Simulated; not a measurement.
# NdSn3, r2SCAN: a self-consistent calculation at fixed positions

Program: an electronic-structure code (development build), plane waves with its own PAW datasets. The cell matches entry 1523883 of the Crystallography Open Database, at 1.006 times its volume per atom.

## Input

Lengths are in Å, energies in eV and positions fractional. Keys for the starting density, mixing and convergence are left out.

```yaml
crystal:
  lattice:
    - [4.713588, 0.0, 0.0]
    - [0.0, 4.713588, 0.0]
    - [0.0, 0.0, 4.713588]
  atoms:
    - { symbol: Nd, position: [0.0, 0.0, 0.0] }
    - { symbol: Sn, position: [0.0, 0.5, 0.5] }
    - { symbol: Sn, position: [0.5, 0.0, 0.5] }
    - { symbol: Sn, position: [0.5, 0.5, 0.0] }
kpoints:
  mp_grid: { grid: [4, 4, 4], shift: [0.0, 0.0, 0.0] }
magnetization:
  spin_polarized: false
scf:
  occupations: { method: gaussian, width: 0.0297 }
  lower_state_search: standard
hamiltonian:
  pseudopotentials: { kind: paw }
  xc: r2scan
basis:
  ecutwfc: 500
```

## Result

- Free energy: -25460.5373 eV per cell, -6365.1343 eV per atom (its zero depends on the PAW datasets)
- Energy extrapolated to zero smearing: -25460.5346 eV per cell
- Valence electrons: 56
- k-points at the start of the run: 10
- Spin: not polarised

Electrons near each atom are the smooth valence density's integral over a sphere (radii in Å: Nd 1.40, Sn 1.40). The spheres may overlap, only waves up to 11 Å⁻¹ are summed, and the values aren't ionic charges.

| Atom | Electrons |
|---|---|
| Nd 1 | 11.57 |
| Sn 2 | 12.23 |
| Sn 3 | 12.23 |
| Sn 4 | 12.23 |

Long-wave Fourier components of the smooth valence density, as its integral over the cell times exp(-iG·r), in electrons:

| h k l | d, Å | Re | Im |
|---|---|---|---|
| 0 0 1 | 4.714 | -1.01 | 0.00 |
| 0 1 0 | 4.714 | -1.01 | 0.00 |
| 1 0 0 | 4.714 | -1.01 | 0.00 |
| 0 1 1 | 3.333 | -1.57 | 0.00 |
| 0 1 -1 | 3.333 | -1.57 | 0.00 |
| 1 0 1 | 3.333 | -1.57 | 0.00 |
| 1 0 -1 | 3.333 | -1.57 | 0.00 |
| 1 1 0 | 3.333 | -1.57 | 0.00 |
| 1 -1 0 | 3.333 | -1.57 | 0.00 |
| 1 1 1 | 2.721 | 28.0 | 0.00 |
| 1 1 -1 | 2.721 | 28.0 | 0.00 |
| 1 -1 1 | 2.721 | 28.0 | 0.00 |
| 1 -1 -1 | 2.721 | 28.0 | 0.00 |
| 0 0 2 | 2.357 | 23.6 | 0.00 |

This state isn't known to be the ground state.
